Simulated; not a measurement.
# Pt2CdSr2, PBE: a self-consistent calculation at fixed positions

Program: an electronic-structure code (development build), plane waves with its own PAW datasets. The cell is strained, with displaced atoms. It was generated, and needn't be a real material.

## Input

Lengths are in Å, energies in eV and positions fractional. Keys for the starting density, mixing and convergence are left out.

```yaml
crystal:
  lattice:
    - [-2.133486, 2.848372, 4.58365]
    - [4.656349, 0.033914, 0.171335]
    - [2.177631, 3.077055, -4.709472]
  atoms:
    - { symbol: Pt, position: [0.715589, 0.608195, 0.730094] }
    - { symbol: Pt, position: [0.27377, 0.536168, 0.275873] }
    - { symbol: Cd, position: [0.993441, 0.993572, 0.994186] }
    - { symbol: Sr, position: [0.712319, 0.154466, 0.313047] }
    - { symbol: Sr, position: [0.319246, 0.856287, 0.658241] }
kpoints:
  mp_grid: { grid: [4, 4, 4], shift: [0.5, 0.5, 0.5] }
magnetization:
  spin_polarized: false
scf:
  occupations: { method: cold, width: 0.0713 }
  lower_state_search: "off"
hamiltonian:
  pseudopotentials: { kind: paw }
  xc: pbe
basis:
  ecutwfc: 420
```

## Result

- Free energy: -40391.2232 eV per cell, -8078.2446 eV per atom (its zero depends on the PAW datasets)
- Energy extrapolated to zero smearing: -40391.2230 eV per cell
- Valence electrons: 76
- k-points at the start of the run: 32
- Spin: not polarised

Electrons near each atom are the smooth valence density's integral over a sphere (radii in Å: Pt 1.40, Cd 1.40, Sr 1.40). The spheres may overlap, only waves up to 11 Å⁻¹ are summed, and the values aren't ionic charges.

| Atom | Electrons |
|---|---|
| Pt 1 | 17.08 |
| Pt 2 | 16.93 |
| Cd 3 | 18.97 |
| Sr 4 | 8.08 |
| Sr 5 | 8.16 |

Long-wave Fourier components of the smooth valence density, as its integral over the cell times exp(-iG·r), in electrons:

| h k l | d, Å | Re | Im |
|---|---|---|---|
| 0 0 1 | 5.115 | 6.05 | 0.11 |
| 1 0 0 | 4.922 | 6.87 | 0.96 |
| 1 0 -1 | 4.719 | 36.8 | 3.41 |
| 0 1 0 | 4.296 | -0.69 | 12.4 |
| 1 -1 -1 | 4.052 | -4.78 | -13.7 |
| 0 1 1 | 3.686 | 1.85 | 1.52 |
| 1 -1 0 | 3.626 | 13.3 | 5.49 |
| 0 1 -1 | 2.999 | 24.6 | -3.85 |
| 1 0 1 | 2.961 | 1.96 | 0.66 |
| 1 1 0 | 2.951 | 17.4 | 0.73 |
| 1 -1 -2 | 2.861 | 17.4 | -3.81 |
| 1 0 -2 | 2.829 | 18.7 | -2.86 |
| 2 -1 -1 | 2.766 | 27.1 | 2.78 |
| 2 0 -1 | 2.731 | 15.4 | -1.89 |

This state isn't known to be the ground state.
